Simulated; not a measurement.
# Sb4Ag2Ce2, a composed functional: a self-consistent calculation at fixed positions

Program: an electronic-structure code (development build), plane waves with its own PAW datasets. The cell matches entry 1509191 of the Crystallography Open Database, at 1.035 times its volume per atom.

## Input

Lengths are in Å, energies in eV and positions fractional. Keys for the starting density, mixing and convergence are left out.

```yaml
crystal:
  lattice:
    - [4.41381462, 0.0, 0.0]
    - [0.0, 4.41381462, 0.0]
    - [0.0, 0.0, 10.84414205]
  atoms:
    - { symbol: Sb, position: [0.75, 0.25, 0.0] }
    - { symbol: Sb, position: [0.25, 0.75, 0.0] }
    - { symbol: Ag, position: [0.75, 0.25, 0.5] }
    - { symbol: Ag, position: [0.25, 0.75, 0.5] }
    - { symbol: Sb, position: [0.25, 0.25, 0.67363] }
    - { symbol: Sb, position: [0.75, 0.75, 0.32637] }
    - { symbol: Ce, position: [0.25, 0.25, 0.23788] }
    - { symbol: Ce, position: [0.75, 0.75, 0.76212] }
kpoints:
  mp_grid: { grid: [4, 4, 2], shift: [0.5, 0.5, 0.0] }
magnetization:
  spin_polarized: false
scf:
  occupations: { method: gaussian, width: 0.1688 }
  lower_state_search: "off"
hamiltonian:
  pseudopotentials: { kind: paw }
  xc:
    exchange: { pbe: { weight: 1.0, kappa: 0.894, mu: 0.2555 } }
    correlation: lyp
basis:
  ecutwfc: 420
```

## Result

- Free energy: -54510.2348 eV per cell, -6813.7794 eV per atom (its zero depends on the PAW datasets)
- Energy extrapolated to zero smearing: -54510.1238 eV per cell
- Valence electrons: 122
- k-points at the start of the run: 6
- Spin: not polarised

Electrons near each atom are the smooth valence density's integral over a sphere (radii in Å: Sb 1.40, Ag 1.40, Ce 1.40). The spheres may overlap, only waves up to 11 Å⁻¹ are summed, and the values aren't ionic charges.

| Atom | Electrons |
|---|---|
| Sb 1 | 13.15 |
| Sb 2 | 13.15 |
| Ag 3 | 18.09 |
| Ag 4 | 18.09 |
| Sb 5 | 13.26 |
| Sb 6 | 13.26 |
| Ce 7 | 9.31 |
| Ce 8 | 9.31 |

Long-wave Fourier components of the smooth valence density, as its integral over the cell times exp(-iG·r), in electrons:

| h k l | d, Å | Re | Im |
|---|---|---|---|
| 0 0 1 | 10.844 | -19.6 | 0.00 |
| 0 0 2 | 5.422 | 26.7 | 0.00 |
| 0 1 1 | 4.088 | 5.95 | 0.00 |
| 0 1 -1 | 4.088 | -5.95 | 0.00 |
| 1 0 1 | 4.088 | 5.95 | 0.00 |
| 1 0 -1 | 4.088 | -5.95 | 0.00 |
| 0 0 3 | 3.615 | 9.52 | 0.00 |
| 0 1 2 | 3.423 | -17.9 | 0.00 |
| 0 1 -2 | 3.423 | 17.9 | 0.00 |
| 1 0 2 | 3.423 | -17.9 | 0.00 |
| 1 0 -2 | 3.423 | 17.9 | 0.00 |
| 1 1 0 | 3.121 | 16.4 | 0.00 |
| 1 -1 0 | 3.121 | -16.4 | 0.00 |
| 1 1 1 | 2.999 | 0.03 | 0.00 |

This state isn't known to be the ground state.
